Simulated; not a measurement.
# Cu4Bi4S8, a composed functional: a self-consistent calculation at fixed positions

Program: an electronic-structure code (development build), plane waves with its own PAW datasets. The cell is strained, with displaced atoms. It was generated, and needn't be a real material.

## Input

Lengths are in Å, energies in eV and positions fractional. Keys for the starting density, mixing and convergence are left out.

```yaml
crystal:
  lattice:
    - [6.26852, 0.154791, 0.147159]
    - [0.098696, 3.92755, 0.125313]
    - [0.349016, 0.466124, 14.642773]
  atoms:
    - { symbol: Cu, position: [0.751607, 0.737662, 0.171889] }
    - { symbol: Cu, position: [0.747461, 0.26344, 0.673319] }
    - { symbol: Cu, position: [0.251144, 0.758323, 0.327849] }
    - { symbol: Cu, position: [0.249688, 0.256609, 0.825897] }
    - { symbol: Bi, position: [0.229772, 0.245311, 0.061215] }
    - { symbol: Bi, position: [0.270854, 0.743881, 0.562505] }
    - { symbol: Bi, position: [0.731692, 0.248854, 0.43753] }
    - { symbol: Bi, position: [0.763638, 0.750948, 0.934453] }
    - { symbol: S, position: [0.636183, 0.246364, 0.097607] }
    - { symbol: S, position: [0.872772, 0.750154, 0.598788] }
    - { symbol: S, position: [0.134204, 0.244827, 0.402647] }
    - { symbol: S, position: [0.363918, 0.759665, 0.900023] }
    - { symbol: S, position: [0.131606, 0.745514, 0.173864] }
    - { symbol: S, position: [0.377386, 0.25556, 0.676619] }
    - { symbol: S, position: [0.618676, 0.755445, 0.322746] }
    - { symbol: S, position: [0.880066, 0.253228, 0.823667] }
kpoints:
  mp_grid: { grid: [3, 5, 2], shift: [0.5, 0.0, 0.5] }
magnetization:
  spin_polarized: false
scf:
  occupations: { method: methfessel_paxton, width: 0.0111 }
  lower_state_search: "off"
hamiltonian:
  pseudopotentials: { kind: paw }
  xc: { exchange: r2scan, correlation: pbesol }
basis:
  ecutwfc: 500
```

## Result

- Free energy: -83521.4763 eV per cell, -5220.0923 eV per atom (its zero depends on the PAW datasets)
- Energy extrapolated to zero smearing: -83521.4763 eV per cell
- Valence electrons: 184
- k-points at the start of the run: 15
- Spin: not polarised

Electrons near each atom are the smooth valence density's integral over a sphere (radii in Å: Cu 1.40, Bi 1.40, S 1.32). The spheres may overlap, only waves up to 11 Å⁻¹ are summed, and the values aren't ionic charges.

| Atom | Electrons |
|---|---|
| Cu 1 | 18.55 |
| Cu 2 | 18.57 |
| Cu 3 | 18.58 |
| Cu 4 | 18.64 |
| Bi 5 | 12.66 |
| Bi 6 | 12.67 |
| Bi 7 | 12.64 |
| Bi 8 | 12.67 |
| S 9 | 5.37 |
| S 10 | 5.41 |
| S 11 | 5.41 |
| S 12 | 5.40 |
| S 13 | 5.42 |
| S 14 | 5.43 |
| S 15 | 5.40 |
| S 16 | 5.43 |

Long-wave Fourier components of the smooth valence density, as the integral over the cell of the density times exp(-iG·r), in electrons:

| h k l | d, Å | Re | Im |
|---|---|---|---|
| 0 0 1 | 14.609 | -0.03 | 0.69 |
| 0 0 2 | 7.305 | -9.79 | 0.24 |
| 1 0 0 | 6.258 | -0.60 | -0.41 |
| 1 0 1 | 5.848 | 0.86 | 0.22 |
| 1 0 -1 | 5.661 | 1.09 | 0.38 |
| 0 0 3 | 4.870 | -0.49 | -0.98 |
| 1 0 2 | 4.862 | 27.1 | -0.35 |
| 1 0 -2 | 4.650 | -26.8 | 0.13 |
| 1 0 3 | 3.930 | -6.83 | -1.08 |
| 0 1 0 | 3.918 | -2.14 | 0.00 |
| 0 1 1 | 3.845 | 46.1 | -1.86 |
| 1 0 -3 | 3.762 | -5.89 | -0.04 |
| 0 1 -1 | 3.727 | -45.8 | 1.86 |
| 0 0 4 | 3.652 | -37.7 | -0.31 |

This state isn't known to be the ground state.
